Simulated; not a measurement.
# Te4Sb4Ce4, r2SCAN: a self-consistent calculation at fixed positions

Program: an electronic-structure code (development build), plane waves with its own PAW datasets. The cell is a crystal's, with a point defect. It was generated, and needn't be a real material.

## Input

Lengths are in Å, energies in eV and positions fractional. Keys for the starting density, mixing and convergence are left out.

```yaml
crystal:
  lattice:
    - [19.81783, 0.393592, -0.063706]
    - [0.089962, 4.490227, 0.022832]
    - [-0.014608, 0.022906, 4.375073]
  atoms:
    - { symbol: Te, position: [0.50234, 0.729782, 0.176738] }
    - { symbol: Sb, position: [0.985627, 0.180966, 0.749026] }
    - { symbol: Sb, position: [0.002454, 0.728759, 0.208773] }
    - { symbol: Sb, position: [0.502157, 0.200816, 0.75955] }
    - { symbol: Ce, position: [0.360403, 0.244763, 0.241846], spin: 1.0 }
    - { symbol: Ce, position: [0.148633, 0.735917, 0.786325], spin: -1.0 }
    - { symbol: Ce, position: [0.870182, 0.254858, 0.208759], spin: 1.0 }
    - { symbol: Ce, position: [0.641021, 0.688589, 0.758013], spin: -1.0 }
    - { symbol: Te, position: [0.188116, 0.218501, 0.340138] }
    - { symbol: Te, position: [0.307047, 0.766804, 0.753] }
    - { symbol: Te, position: [0.683806, 0.231685, 0.216594] }
    - { symbol: Sb, position: [0.816756, 0.753401, 0.728112] }
kpoints:
  mp_grid: { grid: [1, 4, 4], shift: [0.0, 0.5, 0.5] }
magnetization:
  spin_polarized: true
scf:
  occupations: { method: fermi_dirac, width: 0.0612 }
hamiltonian:
  pseudopotentials: { kind: paw }
  xc: r2scan
basis:
  ecutwfc: 500
```

## Result

- Free energy: -80348.3662 eV per cell, -6695.6972 eV per atom (its zero depends on the PAW datasets)
- Energy extrapolated to zero smearing: -80348.3289 eV per cell
- Valence electrons: 172
- k-points at the start of the run: 8
- Spin: collinear
- Total spin moment of the cell: about -0.7 μB

Electrons near each atom are the smooth valence density's integral over a sphere (radii in Å: Te 1.40, Sb 1.40, Ce 1.40). The spheres may overlap, only waves up to 11 Å⁻¹ are summed, and the values aren't ionic charges. The spin moments are the program's own, from other spheres that don't overlap.

| Atom | Electrons | Spin moment, μB |
|---|---|---|
| Te 1 | 14.13 | 0.00 |
| Sb 2 | 13.11 | 0.00 |
| Sb 3 | 13.07 | 0.00 |
| Sb 4 | 13.10 | 0.00 |
| Ce 5 | 9.21 | 1.09 |
| Ce 6 | 9.26 | -1.05 |
| Ce 7 | 9.25 | 0.63 |
| Ce 8 | 9.27 | -1.04 |
| Te 9 | 14.26 | 0.01 |
| Te 10 | 14.24 | -0.01 |
| Te 11 | 14.22 | 0.01 |
| Sb 12 | 13.13 | -0.13 |

Long-wave Fourier components of the smooth valence density, as the integral over the cell of the density times exp(-iG·r), in electrons:

| h k l | d, Å | Re | Im |
|---|---|---|---|
| 1 0 0 | 19.806 | -0.82 | -0.67 |
| 2 0 0 | 9.903 | 7.44 | 0.51 |
| 3 0 0 | 6.602 | -0.74 | 10.5 |
| 4 0 0 | 4.951 | 17.9 | 6.79 |
| 0 1 0 | 4.487 | 7.20 | 1.04 |
| 1 1 0 | 4.415 | 4.71 | -3.15 |
| 0 0 1 | 4.375 | 7.82 | 2.32 |
| 1 -1 0 | 4.339 | 0.05 | -3.71 |
| 1 0 -1 | 4.278 | -6.49 | 6.28 |
| 1 0 1 | 4.266 | -4.78 | 7.27 |
| 2 1 0 | 4.150 | -2.38 | 2.77 |
| 2 -1 0 | 4.027 | 6.55 | 1.83 |
| 2 0 -1 | 4.012 | 19.2 | 3.98 |
| 2 0 1 | 3.992 | 3.69 | -0.68 |

This state isn't known to be the ground state. An open f shell has many self-consistent states, and a run often ends in a higher one.
